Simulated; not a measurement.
# Ag2Sn2Sr2, a composed functional: a self-consistent calculation at fixed positions

Program: an electronic-structure code (development build), plane waves with its own PAW datasets. The cell is a known structure type with other elements put in, at an estimated volume. It was generated, and needn't be a real material.

## Input

Lengths are in Å, energies in eV and positions fractional. Keys for the starting density, mixing and convergence are left out.

```yaml
crystal:
  lattice:
    - [4.752977, 0.0, 0.0]
    - [-2.376488, 4.116202, 0.0]
    - [0.0, 0.0, 7.453739]
  atoms:
    - { symbol: Ag, position: [0.6667, 0.3333, 0.30797] }
    - { symbol: Ag, position: [0.3334, 0.6667, 0.80797] }
    - { symbol: Sn, position: [0.6667, 0.3333, 0.72] }
    - { symbol: Sn, position: [0.3334, 0.6667, 0.22] }
    - { symbol: Sr, position: [0.0, 0.0, 0.0] }
    - { symbol: Sr, position: [0.0, 0.0, 0.5] }
kpoints:
  mp_grid: { grid: [5, 5, 3], shift: [0.0, 0.0, 0.5] }
magnetization:
  spin_polarized: false
scf:
  occupations: { method: fermi_dirac }
  lower_state_search: "off"
hamiltonian:
  pseudopotentials: { kind: paw }
  xc: { exchange: r2scan, correlation: pbesol }
basis:
  ecutwfc: 500
```

## Result

- Free energy: -34446.4657 eV per cell, -5741.0776 eV per atom (its zero depends on the PAW datasets)
- Energy extrapolated to zero smearing: -34446.3861 eV per cell
- Valence electrons: 86
- k-points at the start of the run: 24
- Spin: not polarised

Electrons near each atom are the smooth valence density's integral over a sphere (radii in Å: Ag 1.40, Sn 1.40, Sr 1.40). The spheres may overlap, only waves up to 11 Å⁻¹ are summed, and the values aren't ionic charges.

| Atom | Electrons |
|---|---|
| Ag 1 | 18.19 |
| Ag 2 | 18.19 |
| Sn 3 | 12.40 |
| Sn 4 | 12.40 |
| Sr 5 | 8.13 |
| Sr 6 | 8.13 |

Long-wave Fourier components of the smooth valence density, as its integral over the cell times exp(-iG·r), in electrons:

| h k l | d, Å | Re | Im |
|---|---|---|---|
| 0 1 0 | 4.116 | -12.9 | 0.00 |
| 1 0 0 | 4.116 | -12.9 | 0.01 |
| 1 -1 0 | 4.116 | -12.9 | 0.01 |
| 0 0 2 | 3.727 | -28.0 | 12.1 |
| 0 1 1 | 3.603 | -6.92 | 11.9 |
| 0 1 -1 | 3.603 | 6.92 | 11.9 |
| 1 0 1 | 3.603 | 6.91 | -11.9 |
| 1 0 -1 | 3.603 | -6.92 | -11.8 |
| 1 -1 1 | 3.603 | -6.91 | 11.9 |
| 1 -1 -1 | 3.603 | 6.92 | 11.8 |
| 0 1 2 | 2.763 | 24.2 | -5.08 |
| 0 1 -2 | 2.763 | 24.2 | 5.08 |
| 1 0 2 | 2.763 | 24.2 | -5.09 |
| 1 0 -2 | 2.763 | 24.2 | 5.08 |

This state isn't known to be the ground state.
